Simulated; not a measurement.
# BaF6Cr, a composed functional: a self-consistent calculation at fixed positions

Program: an electronic-structure code (development build), plane waves with its own PAW datasets. The cell is strained, with displaced atoms. It was generated, and needn't be a real material.

## Input

Lengths are in Å, energies in eV and positions fractional. Keys for the starting density, mixing and convergence are left out.

```yaml
crystal:
  lattice:
    - [3.593901, 2.038665, 2.364496]
    - [-3.679299, 2.038292, 2.496352]
    - [-0.043022, -4.026015, 2.385127]
  atoms:
    - { symbol: Ba, position: [0.490609, 0.494601, 0.504834] }
    - { symbol: F, position: [0.263803, 0.900301, 0.255633] }
    - { symbol: F, position: [0.259112, 0.256718, 0.892564] }
    - { symbol: F, position: [0.900977, 0.261249, 0.2577] }
    - { symbol: F, position: [0.741624, 0.104385, 0.74211] }
    - { symbol: F, position: [0.111997, 0.742933, 0.74203] }
    - { symbol: F, position: [0.744704, 0.737199, 0.095073] }
    - { symbol: Cr, position: [0.003418, 0.998063, 0.993428] }
kpoints:
  mp_grid: { grid: [4, 4, 4], shift: [0.5, 0.0, 0.0] }
magnetization:
  spin_polarized: false
scf:
  occupations: { method: cold, width: 0.0574 }
  lower_state_search: "off"
hamiltonian:
  pseudopotentials: { kind: paw }
  xc: { exchange: { rpbe: 0.11, slater: 0.89 }, correlation: pbe }
basis:
  ecutwfc: 420
```

## Result

- Free energy: -13779.8319 eV per cell, -1722.4790 eV per atom (its zero depends on the PAW datasets)
- Energy extrapolated to zero smearing: -13779.8291 eV per cell
- Valence electrons: 66
- k-points at the start of the run: 32
- Spin: not polarised

Electrons near each atom are the smooth valence density's integral over a sphere (radii in Å: Ba 1.40, F 0.96, Cr 1.40). The spheres may overlap, only waves up to 11 Å⁻¹ are summed, and the values aren't ionic charges.

| Atom | Electrons |
|---|---|
| Ba 1 | 7.32 |
| F 2 | 6.70 |
| F 3 | 6.71 |
| F 4 | 6.67 |
| F 5 | 6.70 |
| F 6 | 6.69 |
| F 7 | 6.69 |
| Cr 8 | 15.90 |

Long-wave Fourier components of the smooth valence density, as its integral over the cell times exp(-iG·r), in electrons:

| h k l | d, Å | Re | Im |
|---|---|---|---|
| 0 1 0 | 4.816 | 14.0 | -0.24 |
| 1 0 0 | 4.672 | 13.9 | -0.98 |
| 0 0 1 | 4.617 | 14.3 | 1.01 |
| 1 -1 0 | 3.635 | 11.0 | -0.35 |
| 1 0 -1 | 3.534 | 11.1 | 0.20 |
| 0 1 -1 | 3.532 | 11.2 | 0.15 |
| 0 1 1 | 3.164 | 14.4 | 0.96 |
| 1 1 0 | 3.129 | 14.3 | -0.36 |
| 1 0 1 | 3.080 | 14.4 | 0.30 |
| 1 -1 -1 | 2.889 | 15.0 | -1.32 |
| 1 -1 1 | 2.824 | 14.6 | -0.11 |
| 1 1 -1 | 2.811 | 14.9 | -1.36 |
| 1 1 1 | 2.414 | -18.6 | 0.37 |
| 0 2 0 | 2.408 | -6.14 | 0.14 |

This state isn't known to be the ground state.
